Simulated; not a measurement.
# Tl4La2S6, r2SCAN: a self-consistent calculation at fixed positions

Program: an electronic-structure code (development build), plane waves with its own PAW datasets. The cell is a known structure type with other elements put in, then strained and with its atoms displaced. It was generated, and needn't be a real material.

## Input

Lengths are in Å, energies in eV and positions fractional. Keys for the starting density, mixing and convergence are left out.

```yaml
crystal:
  lattice:
    - [8.114804, -0.032135, 0.018192]
    - [-0.015285, 3.8626, -0.007624]
    - [-1.34715, -0.015202, 10.49139]
  atoms:
    - { symbol: Tl, position: [0.063501, 0.249085, 0.683517] }
    - { symbol: Tl, position: [0.91918, 0.708802, 0.344775] }
    - { symbol: Tl, position: [0.759931, 0.243798, 0.003347] }
    - { symbol: Tl, position: [0.267195, 0.845232, 0.007261] }
    - { symbol: La, position: [0.439948, 0.213167, 0.336708] }
    - { symbol: La, position: [0.569214, 0.764854, 0.676564] }
    - { symbol: S, position: [0.116889, 0.251292, 0.182007] }
    - { symbol: S, position: [0.846684, 0.736228, 0.789181] }
    - { symbol: S, position: [0.450225, 0.215014, 0.797824] }
    - { symbol: S, position: [0.540255, 0.75983, 0.21552] }
    - { symbol: S, position: [0.705503, 0.262021, 0.532353] }
    - { symbol: S, position: [0.309398, 0.796898, 0.485917] }
kpoints:
  mp_grid: { grid: [3, 5, 2], shift: [0.5, 0.5, 0.5] }
magnetization:
  spin_polarized: false
scf:
  occupations: { method: fermi_dirac }
  lower_state_search: "off"
hamiltonian:
  pseudopotentials: { kind: paw }
  xc: r2scan
basis:
  ecutwfc: 500
```

## Result

- Free energy: -63808.2714 eV per cell, -5317.3559 eV per atom (its zero depends on the PAW datasets)
- Energy extrapolated to zero smearing: -63808.1305 eV per cell
- Valence electrons: 110
- k-points at the start of the run: 15
- Spin: not polarised

Electrons near each atom are the smooth valence density's integral over a sphere (radii in Å: Tl 1.40, La 1.40, S 1.32). The spheres may overlap, only waves up to 11 Å⁻¹ are summed, and the values aren't ionic charges.

| Atom | Electrons |
|---|---|
| Tl 1 | 11.14 |
| Tl 2 | 11.12 |
| Tl 3 | 11.14 |
| Tl 4 | 11.15 |
| La 5 | 8.50 |
| La 6 | 8.58 |
| S 7 | 5.17 |
| S 8 | 5.38 |
| S 9 | 5.46 |
| S 10 | 5.55 |
| S 11 | 5.37 |
| S 12 | 5.39 |

Long-wave Fourier components of the smooth valence density, as its integral over the cell times exp(-iG·r), in electrons:

| h k l | d, Å | Re | Im |
|---|---|---|---|
| 0 0 1 | 10.494 | -1.60 | 1.51 |
| 1 0 0 | 8.051 | -3.47 | 2.33 |
| 1 0 -1 | 6.813 | 4.46 | -2.49 |
| 1 0 1 | 6.033 | -3.05 | -1.17 |
| 0 0 2 | 5.247 | -4.72 | -0.48 |
| 1 0 -2 | 4.671 | 0.84 | 0.08 |
| 1 0 2 | 4.164 | -5.78 | -1.86 |
| 2 0 0 | 4.025 | 1.08 | 4.43 |
| 2 0 -1 | 3.926 | -27.7 | 0.54 |
| 0 1 0 | 3.862 | 6.45 | -1.65 |
| 0 1 -1 | 3.629 | -1.61 | -4.08 |
| 0 1 1 | 3.620 | 10.9 | -1.93 |
| 2 0 1 | 3.610 | -8.93 | -0.08 |
| 0 0 3 | 3.498 | 25.2 | -6.96 |

This state isn't known to be the ground state.
